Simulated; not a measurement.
# AlTe2, a composed functional: a self-consistent calculation at fixed positions

Program: an electronic-structure code (development build), plane waves with its own PAW datasets. The cell is a known structure type with other elements put in, at an estimated volume. It was generated, and needn't be a real material.

## Input

Lengths are in Å, energies in eV and positions fractional. Keys for the starting density, mixing and convergence are left out.

```yaml
crystal:
  lattice:
    - [0.0, 3.254871, 3.254871]
    - [3.254871, 0.0, 3.254871]
    - [3.254871, 3.254871, 0.0]
  atoms:
    - { symbol: Al, position: [0.0, 0.0, 0.0] }
    - { symbol: Te, position: [0.25, 0.25, 0.25] }
    - { symbol: Te, position: [0.75, 0.75, 0.75] }
kpoints:
  mp_grid: { grid: [3, 3, 3], shift: [0, 0, 0] }
magnetization:
  spin_polarized: false
scf:
  occupations: { method: fermi_dirac, width: 0.0275 }
hamiltonian:
  pseudopotentials: { kind: paw }
  xc:
    exchange: hjs_pbesol
    correlation: pbesol
    exx: { coeff: 0.329, omega: 0.251 }
basis:
  ecutwfc: 420
```

## Result

The hybrid ran on the mesh above. Its free energy and density were then corrected to a 5×5×5 mesh, by adding the change that a PBEsol run showed between the two meshes.

- Free energy: -14399.2088 eV per cell, -4799.7363 eV per atom (its zero depends on the PAW datasets)
- Valence electrons: 35
- k-points at the start of the run: 4
- Spin: not polarised

Electrons near each atom are the smooth valence density's integral over a sphere (radii in Å: Al 1.40, Te 1.40). The spheres may overlap, only waves up to 11 Å⁻¹ are summed, and the values aren't ionic charges.

| Atom | Electrons |
|---|---|
| Al 1 | 2.15 |
| Te 2 | 14.18 |
| Te 3 | 14.18 |

Long-wave Fourier components of the smooth valence density, as its integral over the cell times exp(-iG·r), in electrons:

| h k l | d, Å | Re | Im |
|---|---|---|---|
| 0 0 1 | 3.758 | 1.00 | 0.00 |
| 0 1 0 | 3.758 | 1.00 | 0.00 |
| 1 0 0 | 3.758 | 1.00 | 0.00 |
| 1 1 1 | 3.758 | 1.00 | 0.00 |
| 0 1 1 | 3.255 | -19.4 | 0.00 |
| 1 0 1 | 3.255 | -19.4 | 0.00 |
| 1 1 0 | 3.255 | -19.4 | 0.00 |
| 0 1 -1 | 2.301 | 14.3 | 0.00 |
| 1 0 -1 | 2.301 | 14.3 | 0.00 |
| 1 1 2 | 2.301 | 14.3 | 0.00 |
| 1 2 1 | 2.301 | 14.3 | 0.00 |
| 1 -1 0 | 2.301 | 14.3 | 0.00 |
| 2 1 1 | 2.301 | 14.3 | 0.00 |
| 0 1 2 | 1.963 | -0.24 | 0.00 |

This state isn't known to be the ground state.
